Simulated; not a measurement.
# In2Tl2Se4, a composed functional: a self-consistent calculation at fixed positions

Program: an electronic-structure code (development build), plane waves with its own PAW datasets. The cell is strained, with displaced atoms. It was generated, and needn't be a real material.

## Input

Lengths are in Å, energies in eV and positions fractional. Keys for the starting density, mixing and convergence are left out.

```yaml
crystal:
  lattice:
    - [-3.801561, 3.903034, 3.434324]
    - [3.798462, -3.906272, 3.434488]
    - [3.96623, 4.070941, -3.438143]
  atoms:
    - { symbol: In, position: [0.752329, 0.254718, 0.508602] }
    - { symbol: In, position: [0.245706, 0.752898, 0.505302] }
    - { symbol: Tl, position: [0.248756, 0.242505, 0.004106] }
    - { symbol: Tl, position: [0.75306, 0.742082, 0.999571] }
    - { symbol: Se, position: [0.693633, 0.192624, 0.844292] }
    - { symbol: Se, position: [0.172864, 0.316312, 0.490845] }
    - { symbol: Se, position: [0.331238, 0.822589, 0.143671] }
    - { symbol: Se, position: [0.827968, 0.669104, 0.494217] }
kpoints:
  mp_grid: { grid: [4, 4, 3], shift: [0.5, 0.0, 0.5] }
magnetization:
  spin_polarized: false
scf:
  occupations: { method: fermi_dirac }
  lower_state_search: "off"
hamiltonian:
  pseudopotentials: { kind: paw }
  xc: { exchange: { rpbe: 0.27, pbe: 0.73 }, correlation: pbe }
basis:
  ecutwfc: 420
```

## Result

- Free energy: -55983.1083 eV per cell, -6997.8885 eV per atom (its zero depends on the PAW datasets)
- Energy extrapolated to zero smearing: -55983.1075 eV per cell
- Valence electrons: 116
- k-points at the start of the run: 24
- Spin: not polarised

Electrons near each atom are the smooth valence density's integral over a sphere (radii in Å: In 1.40, Tl 1.40, Se 1.40). The spheres may overlap, only waves up to 11 Å⁻¹ are summed, and the values aren't ionic charges.

| Atom | Electrons |
|---|---|
| In 1 | 11.58 |
| In 2 | 11.49 |
| Tl 3 | 11.16 |
| Tl 4 | 11.17 |
| Se 5 | 15.05 |
| Se 6 | 15.02 |
| Se 7 | 14.98 |
| Se 8 | 15.10 |

Long-wave Fourier components of the smooth valence density, as the integral over the cell of the density times exp(-iG·r), in electrons:

| h k l | d, Å | Re | Im |
|---|---|---|---|
| 0 0 1 | 5.679 | -12.0 | -0.02 |
| 1 -1 0 | 5.447 | -12.2 | -1.68 |
| 0 1 -1 | 5.205 | -1.22 | 1.24 |
| 1 0 0 | 5.200 | 2.12 | 0.87 |
| 1 0 -1 | 5.146 | 1.04 | -0.95 |
| 0 1 0 | 5.141 | -1.51 | -1.10 |
| 1 -1 1 | 3.984 | 7.04 | -1.48 |
| 1 -1 -1 | 3.880 | 5.45 | 3.00 |
| 1 1 -1 | 3.434 | 14.7 | -5.22 |
| 0 1 -2 | 3.195 | -32.3 | 3.36 |
| 1 0 1 | 3.191 | -33.6 | 0.42 |
| 1 0 -2 | 3.153 | 32.8 | -4.39 |
| 0 1 1 | 3.150 | 31.8 | 0.66 |
| 1 -2 1 | 3.109 | 34.1 | -0.39 |

This state isn't known to be the ground state.
